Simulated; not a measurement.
# La6Sn14Co4, a composed functional: a self-consistent calculation at fixed positions

Program: an electronic-structure code (development build), plane waves with its own PAW datasets. The cell is a slab in vacuum. It was generated, and needn't be a real material.

## Input

Lengths are in Å, energies in eV and positions fractional. Keys for the starting density, mixing and convergence are left out.

```yaml
crystal:
  lattice:
    - [13.687325, 0.0, 0.0]
    - [0.056984, 4.482031, 0.0]
    - [0.0, 0.0, 16.881739]
  atoms:
    - { symbol: La, position: [0.624725, 0.070666, 0.005748] }
    - { symbol: La, position: [0.693395, 0.042961, 0.280184] }
    - { symbol: La, position: [0.412009, 0.991982, 0.202083] }
    - { symbol: La, position: [0.454199, 0.024154, 0.4479] }
    - { symbol: Sn, position: [0.890927, 0.501457, 0.235678] }
    - { symbol: Sn, position: [0.910705, 0.381757, 0.514005] }
    - { symbol: Sn, position: [0.229602, 0.517482, 0.193219] }
    - { symbol: Sn, position: [0.273715, 0.486196, 0.469867] }
    - { symbol: La, position: [0.982192, 0.450357, 0.091813] }
    - { symbol: La, position: [0.056381, 0.453312, 0.354639] }
    - { symbol: Sn, position: [0.048743, 0.982748, 0.218007] }
    - { symbol: Sn, position: [0.09699, 0.04671, 0.487428] }
    - { symbol: Sn, position: [0.454334, 0.446604, 0.027425] }
    - { symbol: Sn, position: [0.469034, 0.526887, 0.302536] }
    - { symbol: Sn, position: [0.59427, 0.536692, 0.152855] }
    - { symbol: Sn, position: [0.634085, 0.450304, 0.400716] }
    - { symbol: Sn, position: [0.197737, 0.982926, 0.061108] }
    - { symbol: Sn, position: [0.267782, 0.992967, 0.334897] }
    - { symbol: Sn, position: [0.855817, 0.960612, 0.119798] }
    - { symbol: Sn, position: [0.893783, 0.956534, 0.392404] }
    - { symbol: Co, position: [0.273188, 0.536565, 0.05885] }
    - { symbol: Co, position: [0.325308, 0.520069, 0.327588] }
    - { symbol: Co, position: [0.749968, 0.457901, 0.119126] }
    - { symbol: Co, position: [0.814678, 0.467494, 0.408194] }
kpoints:
  mp_grid: { grid: [2, 4, 1], shift: [0.5, 0.0, 0.0] }
magnetization:
  spin_polarized: false
scf:
  occupations: { method: fermi_dirac }
  lower_state_search: "off"
hamiltonian:
  pseudopotentials: { kind: paw }
  xc: { exchange: r2scan, correlation: pbe }
basis:
  ecutwfc: 500
```

## Result

- Free energy: -142638.9487 eV per cell, -5943.2895 eV per atom (its zero depends on the PAW datasets)
- Energy extrapolated to zero smearing: -142638.6484 eV per cell
- Valence electrons: 330
- k-points at the start of the run: 4
- Spin: not polarised

Electrons near each atom are the smooth valence density's integral over a sphere (radii in Å: La 1.40, Sn 1.40, Co 1.39). The spheres may overlap, only waves up to 11 Å⁻¹ are summed, and the values aren't ionic charges.

| Atom | Electrons |
|---|---|
| La 1 | 8.21 |
| La 2 | 8.22 |
| La 3 | 8.34 |
| La 4 | 8.18 |
| Sn 5 | 12.45 |
| Sn 6 | 12.36 |
| Sn 7 | 12.35 |
| Sn 8 | 12.24 |
| La 9 | 8.42 |
| La 10 | 8.34 |
| Sn 11 | 12.30 |
| Sn 12 | 12.19 |
| Sn 13 | 12.34 |
| Sn 14 | 12.95 |
| Sn 15 | 12.52 |
| Sn 16 | 12.45 |
| Sn 17 | 12.34 |
| Sn 18 | 12.52 |
| Sn 19 | 12.52 |
| Sn 20 | 12.43 |
| Co 21 | 16.86 |
| Co 22 | 17.71 |
| Co 23 | 16.78 |
| Co 24 | 16.94 |

Long-wave Fourier components of the smooth valence density, as its integral over the cell times exp(-iG·r), in electrons:

| h k l | d, Å | Re | Im |
|---|---|---|---|
| 0 0 1 | 16.882 | -11.1 | -192 |
| 1 0 0 | 13.686 | 7.96 | -12.2 |
| 1 0 1 | 10.631 | -27.0 | -2.62 |
| 1 0 -1 | 10.631 | -18.2 | 0.02 |
| 0 0 2 | 8.441 | 23.9 | -0.91 |
| 1 0 2 | 7.184 | 10.8 | -15.5 |
| 1 0 -2 | 7.184 | -0.67 | 9.62 |
| 2 0 0 | 6.843 | -30.3 | 35.6 |
| 2 0 1 | 6.342 | 13.5 | 0.29 |
| 2 0 -1 | 6.342 | -34.3 | -41.5 |
| 0 0 3 | 5.627 | -3.33 | -70.7 |
| 2 0 2 | 5.316 | -23.8 | 2.31 |
| 2 0 -2 | 5.316 | 7.28 | -9.07 |
| 1 0 3 | 5.205 | -24.6 | -26.2 |

This state isn't known to be the ground state.
